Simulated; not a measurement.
# TeK2Cl6, PBE: a self-consistent calculation at fixed positions

Program: an electronic-structure code (development build), plane waves with its own PAW datasets. The cell matches entry 1010188 of the Crystallography Open Database, at 0.974 times its volume per atom.

## Input

Lengths are in Å, energies in eV and positions fractional. Keys for the starting density, mixing and convergence are left out.

```yaml
crystal:
  lattice:
    - [0.0, 7.107175, 0.0]
    - [7.107175, 0.0, 0.0]
    - [3.553587, 3.553587, -5.025575]
  atoms:
    - { symbol: Te, position: [0.0, 0.0, 0.0] }
    - { symbol: K, position: [0.25, 0.75, 0.5] }
    - { symbol: K, position: [0.75, 0.25, 0.5] }
    - { symbol: Cl, position: [0.25, 0.25, 0.5] }
    - { symbol: Cl, position: [0.75, 0.75, 0.5] }
    - { symbol: Cl, position: [0.251, 0.251, 0.0] }
    - { symbol: Cl, position: [0.251, 0.749, 0.0] }
    - { symbol: Cl, position: [0.749, 0.749, 0.0] }
    - { symbol: Cl, position: [0.749, 0.251, 0.0] }
kpoints:
  mp_grid: { grid: [3, 3, 4], shift: [0.5, 0.5, 0.0] }
magnetization:
  spin_polarized: false
scf:
  occupations: { method: fermi_dirac }
  lower_state_search: "off"
hamiltonian:
  pseudopotentials: { kind: paw }
  xc: pbe
basis:
  ecutwfc: 420
```

## Result

- Free energy: -16543.6310 eV per cell, -1838.1812 eV per atom (its zero depends on the PAW datasets)
- Energy extrapolated to zero smearing: -16543.6310 eV per cell
- Valence electrons: 76
- k-points at the start of the run: 14
- Spin: not polarised

Electrons near each atom are the smooth valence density's integral over a sphere (radii in Å: Te 1.40, K 1.40, Cl 1.28). The spheres may overlap, only waves up to 11 Å⁻¹ are summed, and the values aren't ionic charges.

| Atom | Electrons |
|---|---|
| Te 1 | 13.91 |
| K 2 | 7.78 |
| K 3 | 7.78 |
| Cl 4 | 6.21 |
| Cl 5 | 6.21 |
| Cl 6 | 6.20 |
| Cl 7 | 6.20 |
| Cl 8 | 6.20 |
| Cl 9 | 6.20 |

Long-wave Fourier components of the smooth valence density, as its integral over the cell times exp(-iG·r), in electrons:

| h k l | d, Å | Re | Im |
|---|---|---|---|
| 0 1 0 | 5.803 | 13.1 | 0.00 |
| 0 1 1 | 5.803 | 13.1 | 0.00 |
| 1 0 0 | 5.803 | 13.1 | 0.00 |
| 1 0 1 | 5.803 | 13.1 | 0.00 |
| 0 0 1 | 5.026 | 9.75 | 0.00 |
| 1 -1 0 | 5.026 | 9.74 | 0.00 |
| 1 1 1 | 5.026 | 9.74 | 0.00 |
| 1 1 2 | 3.554 | 13.2 | 0.00 |
| 1 -1 1 | 3.554 | 13.2 | 0.00 |
| 1 -1 -1 | 3.554 | 13.2 | 0.00 |
| 1 1 0 | 3.554 | 13.2 | 0.00 |
| 0 2 1 | 3.554 | 13.2 | 0.00 |
| 2 0 1 | 3.554 | 13.2 | 0.00 |
| 0 1 -1 | 3.030 | 9.20 | 0.00 |

This state isn't known to be the ground state.
